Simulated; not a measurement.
# Os2Ga4, r2SCAN with spin-orbit coupling: a self-consistent calculation at fixed positions

Program: an electronic-structure code (development build), plane waves with its own PAW datasets. The cell is strained, with displaced atoms. It was generated, and needn't be a real material.

## Input

Lengths are in Å, energies in eV and positions fractional. Keys for the starting density, mixing and convergence are left out.

```yaml
crystal:
  lattice:
    - [-0.041063, 4.669159, 0.015541]
    - [0.08257, -2.32024, 4.423016]
    - [4.048977, 2.298878, 0.066227]
  atoms:
    - { symbol: Os, position: [0.033542, 0.027377, 0.976853], spin: 2, spin_axis: [0.86952, 0.49369, 0.01422] }
    - { symbol: Os, position: [0.247576, 0.504006, 0.468925], spin: 2, spin_axis: [0.86952, 0.49369, 0.01422] }
    - { symbol: Ga, position: [0.673465, 0.963283, 0.628507] }
    - { symbol: Ga, position: [0.296956, 0.013379, 0.34778] }
    - { symbol: Ga, position: [0.564083, 0.505682, 0.857355] }
    - { symbol: Ga, position: [0.928189, 0.480638, 0.167885] }
kpoints:
  mp_grid: { grid: [5, 4, 5], shift: [0.0, 0.5, 0.0] }
magnetization:
  noncollinear: true
  spin_orbit: true
scf:
  occupations: { method: fermi_dirac, width: 0.0468 }
hamiltonian:
  pseudopotentials: { kind: paw_fr }
  xc: r2scan
basis:
  ecutwfc: 500
```

## Result

- Free energy: -37897.1568 eV per cell, -6316.1928 eV per atom (its zero depends on the PAW datasets)
- Energy extrapolated to zero smearing: -37897.1568 eV per cell
- Valence electrons: 84
- k-points at the start of the run: 100
- Spin: spinor wavefunctions, with every site's spin moment under 0.01 μB

Electrons near each atom are the smooth valence density's integral over a sphere (radii in Å: Os 1.40, Ga 1.40). The spheres may overlap, only waves up to 11 Å⁻¹ are summed, and the values aren't ionic charges.

| Atom | Electrons |
|---|---|
| Os 1 | 15.06 |
| Os 2 | 15.04 |
| Ga 3 | 12.50 |
| Ga 4 | 12.60 |
| Ga 5 | 12.59 |
| Ga 6 | 12.58 |

Long-wave Fourier components of the smooth valence density, as its integral over the cell times exp(-iG·r), in electrons:

| h k l | d, Å | Re | Im |
|---|---|---|---|
| 0 1 0 | 4.429 | -0.41 | -1.18 |
| 0 0 1 | 4.068 | -1.46 | -2.50 |
| 1 -1 0 | 3.718 | 5.80 | 3.59 |
| 1 0 0 | 3.695 | 3.08 | -5.64 |
| 1 0 1 | 3.688 | -1.37 | -2.10 |
| 1 -1 1 | 3.632 | 2.40 | 1.18 |
| 0 1 1 | 3.039 | -6.52 | -0.28 |
| 0 1 -1 | 2.954 | -0.67 | -5.92 |
| 1 1 1 | 2.403 | 3.04 | -2.55 |
| 1 -2 0 | 2.402 | 6.46 | -1.72 |
| 1 1 0 | 2.383 | -1.14 | -4.74 |
| 1 -2 1 | 2.357 | -8.09 | -1.94 |
| 2 -1 1 | 2.334 | -0.28 | 1.60 |
| 1 -1 -1 | 2.296 | 20.0 | -23.2 |

This state isn't known to be the ground state.
